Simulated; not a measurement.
# Zn2Sb3, r2SCAN: a self-consistent calculation at fixed positions

Program: an electronic-structure code (development build), plane waves with its own PAW datasets. The cell is a crystal's, with a point defect. It was generated, and needn't be a real material.

## Input

Lengths are in Å, energies in eV and positions fractional. Keys for the starting density, mixing and convergence are left out.

```yaml
crystal:
  lattice:
    - [6.06563, -0.010767, 0.013451]
    - [-0.012141, 6.865852, 0.021945]
    - [0.007258, 0.010502, 3.274849]
  atoms:
    - { symbol: Zn, position: [0.996445, 0.004395, 0.019273] }
    - { symbol: Zn, position: [0.498003, 0.493461, 0.498167] }
    - { symbol: Sb, position: [0.184865, 0.349815, 0.99685] }
    - { symbol: Sb, position: [0.797932, 0.658109, 0.002995] }
    - { symbol: Sb, position: [0.323778, 0.841069, 0.528905] }
kpoints:
  mp_grid: { grid: [3, 3, 6], shift: [0.0, 0.5, 0.0] }
magnetization:
  spin_polarized: false
scf:
  occupations: { method: fermi_dirac, width: 0.0117 }
  lower_state_search: "off"
hamiltonian:
  pseudopotentials: { kind: paw }
  xc: r2scan
basis:
  ecutwfc: 500
```

## Result

- Free energy: -26146.8544 eV per cell, -5229.3709 eV per atom (its zero depends on the PAW datasets)
- Energy extrapolated to zero smearing: -26146.8539 eV per cell
- Valence electrons: 69
- k-points at the start of the run: 28
- Spin: not polarised

Electrons near each atom are the smooth valence density's integral over a sphere (radii in Å: Zn 1.40, Sb 1.40). The spheres may overlap, only waves up to 11 Å⁻¹ are summed, and the values aren't ionic charges.

| Atom | Electrons |
|---|---|
| Zn 1 | 11.19 |
| Zn 2 | 11.37 |
| Sb 3 | 13.07 |
| Sb 4 | 13.07 |
| Sb 5 | 13.06 |

Long-wave Fourier components of the smooth valence density, as its integral over the cell times exp(-iG·r), in electrons:

| h k l | d, Å | Re | Im |
|---|---|---|---|
| 0 1 0 | 6.866 | -7.82 | 10.8 |
| 1 0 0 | 6.066 | 3.15 | -11.0 |
| 1 -1 0 | 4.554 | 21.8 | 0.02 |
| 1 1 0 | 4.538 | 3.57 | -10.1 |
| 0 2 0 | 3.433 | 6.96 | 9.49 |
| 0 0 1 | 3.275 | 9.58 | 0.56 |
| 2 0 0 | 3.033 | -1.84 | 6.27 |
| 1 -2 0 | 2.992 | -23.1 | 6.14 |
| 1 2 0 | 2.983 | 21.9 | -1.28 |
| 0 1 1 | 2.963 | 0.97 | -7.00 |
| 0 1 -1 | 2.948 | 3.16 | -6.85 |
| 1 0 1 | 2.887 | 27.9 | 6.61 |
| 1 0 -1 | 2.876 | 24.4 | 9.72 |
| 2 -1 0 | 2.778 | 18.8 | 10.5 |

This state isn't known to be the ground state.
